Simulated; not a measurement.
# Nd2Cu2O2S2, PBE: a self-consistent calculation at fixed positions

Program: an electronic-structure code (development build), plane waves with its own PAW datasets. The cell is strained, with displaced atoms. It was generated, and needn't be a real material.

## Input

Lengths are in Å, energies in eV and positions fractional. Keys for the starting density, mixing and convergence are left out.

```yaml
crystal:
  lattice:
    - [3.860503, 0.047954, -0.022215]
    - [0.047954, 4.002194, 0.014577]
    - [-0.047769, 0.031345, 8.213152]
  atoms:
    - { symbol: Nd, position: [0.243579, 0.309203, 0.167627] }
    - { symbol: Nd, position: [0.75732, 0.776654, 0.86614] }
    - { symbol: Cu, position: [0.236696, 0.746562, 0.494651] }
    - { symbol: Cu, position: [0.726808, 0.264521, 0.478587] }
    - { symbol: O, position: [0.214556, 0.747338, 0.997988] }
    - { symbol: O, position: [0.761095, 0.275268, 0.000592] }
    - { symbol: S, position: [0.251068, 0.246185, 0.652154] }
    - { symbol: S, position: [0.758296, 0.734064, 0.340735] }
kpoints:
  mp_grid: { grid: [5, 5, 3], shift: [0.5, 0.0, 0.0] }
magnetization:
  spin_polarized: false
scf:
  occupations: { method: fermi_dirac }
  lower_state_search: "off"
hamiltonian:
  pseudopotentials: { kind: paw }
  xc: pbe
basis:
  ecutwfc: 420
```

## Result

- Free energy: -30858.1572 eV per cell, -3857.2696 eV per atom (its zero depends on the PAW datasets)
- Energy extrapolated to zero smearing: -30857.5745 eV per cell
- Valence electrons: 90
- k-points at the start of the run: 38
- Spin: not polarised

Electrons near each atom are the smooth valence density's integral over a sphere (radii in Å: Nd 1.40, Cu 1.40, O 0.95, S 1.32). The spheres may overlap, only waves up to 11 Å⁻¹ are summed, and the values aren't ionic charges.

| Atom | Electrons |
|---|---|
| Nd 1 | 11.63 |
| Nd 2 | 11.77 |
| Cu 3 | 18.81 |
| Cu 4 | 18.83 |
| O 5 | 5.75 |
| O 6 | 5.70 |
| S 7 | 5.44 |
| S 8 | 5.61 |

Long-wave Fourier components of the smooth valence density, as its integral over the cell times exp(-iG·r), in electrons:

| h k l | d, Å | Re | Im |
|---|---|---|---|
| 0 0 1 | 8.213 | -16.3 | -4.66 |
| 0 0 2 | 4.106 | 33.9 | 6.62 |
| 0 1 0 | 4.001 | -4.79 | 0.53 |
| 1 0 0 | 3.860 | 1.40 | -0.03 |
| 0 1 1 | 3.608 | -7.87 | 5.73 |
| 0 1 -1 | 3.586 | 8.78 | -2.54 |
| 1 0 -1 | 3.509 | 8.15 | 1.76 |
| 1 0 1 | 3.477 | -2.73 | 1.93 |
| 0 1 2 | 2.877 | -14.1 | 5.01 |
| 0 1 -2 | 2.855 | 11.5 | 0.36 |
| 1 0 -2 | 2.829 | 18.5 | 2.03 |
| 1 1 0 | 2.812 | 20.3 | 5.41 |
| 1 0 2 | 2.796 | -17.7 | 1.46 |
| 1 -1 0 | 2.744 | -20.4 | -2.80 |

This state isn't known to be the ground state.
